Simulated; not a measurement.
# La2O2Ti2, PBE: a self-consistent calculation at fixed positions

Program: an electronic-structure code (development build), plane waves with its own PAW datasets. The cell is a known structure type with other elements put in, at an estimated volume. It was generated, and needn't be a real material.

## Input

Lengths are in Å, energies in eV and positions fractional. Keys for the starting density, mixing and convergence are left out.

```yaml
crystal:
  lattice:
    - [3.640255, 0.0, 0.0]
    - [0.0, 3.640255, 0.0]
    - [0.0, 0.0, 8.016642]
  atoms:
    - { symbol: La, position: [0.0, 0.5, 0.135] }
    - { symbol: La, position: [0.5, 0.0, 0.865] }
    - { symbol: O, position: [0.0, 0.0, 0.0] }
    - { symbol: O, position: [0.5, 0.5, 0.0] }
    - { symbol: Ti, position: [0.0, 0.5, 0.66] }
    - { symbol: Ti, position: [0.5, 0.0, 0.34] }
kpoints:
  mp_grid: { grid: [5, 5, 3], shift: [0.5, 0.5, 0.0] }
magnetization:
  spin_polarized: false
scf:
  occupations: { method: fermi_dirac }
  lower_state_search: "off"
hamiltonian:
  pseudopotentials: { kind: paw }
  xc: pbe
basis:
  ecutwfc: 420
```

## Result

- Free energy: -18630.1531 eV per cell, -3105.0255 eV per atom (its zero depends on the PAW datasets)
- Energy extrapolated to zero smearing: -18629.9470 eV per cell
- Valence electrons: 58
- k-points at the start of the run: 12
- Spin: not polarised

Electrons near each atom are the smooth valence density's integral over a sphere (radii in Å: La 1.40, O 0.95, Ti 1.40). The spheres may overlap, only waves up to 11 Å⁻¹ are summed, and the values aren't ionic charges.

| Atom | Electrons |
|---|---|
| La 1 | 9.03 |
| La 2 | 9.03 |
| O 3 | 5.97 |
| O 4 | 5.97 |
| Ti 5 | 10.63 |
| Ti 6 | 10.63 |

Long-wave Fourier components of the smooth valence density, as its integral over the cell times exp(-iG·r), in electrons:

| h k l | d, Å | Re | Im |
|---|---|---|---|
| 0 0 1 | 8.017 | 12.1 | 0.00 |
| 0 0 2 | 4.008 | 1.30 | 0.00 |
| 0 1 1 | 3.314 | 0.00 | -5.93 |
| 0 1 -1 | 3.314 | 0.00 | 5.93 |
| 1 0 1 | 3.314 | 0.00 | 5.93 |
| 1 0 -1 | 3.314 | 0.00 | -5.93 |
| 0 1 2 | 2.695 | 0.00 | 18.7 |
| 0 1 -2 | 2.695 | 0.00 | -18.7 |
| 1 0 2 | 2.695 | 0.00 | -18.7 |
| 1 0 -2 | 2.695 | 0.00 | 18.7 |
| 0 0 3 | 2.672 | 16.1 | 0.00 |
| 1 1 0 | 2.574 | -10.6 | 0.00 |
| 1 -1 0 | 2.574 | -10.6 | 0.00 |
| 1 1 1 | 2.451 | 10.6 | 0.00 |

This state isn't known to be the ground state.
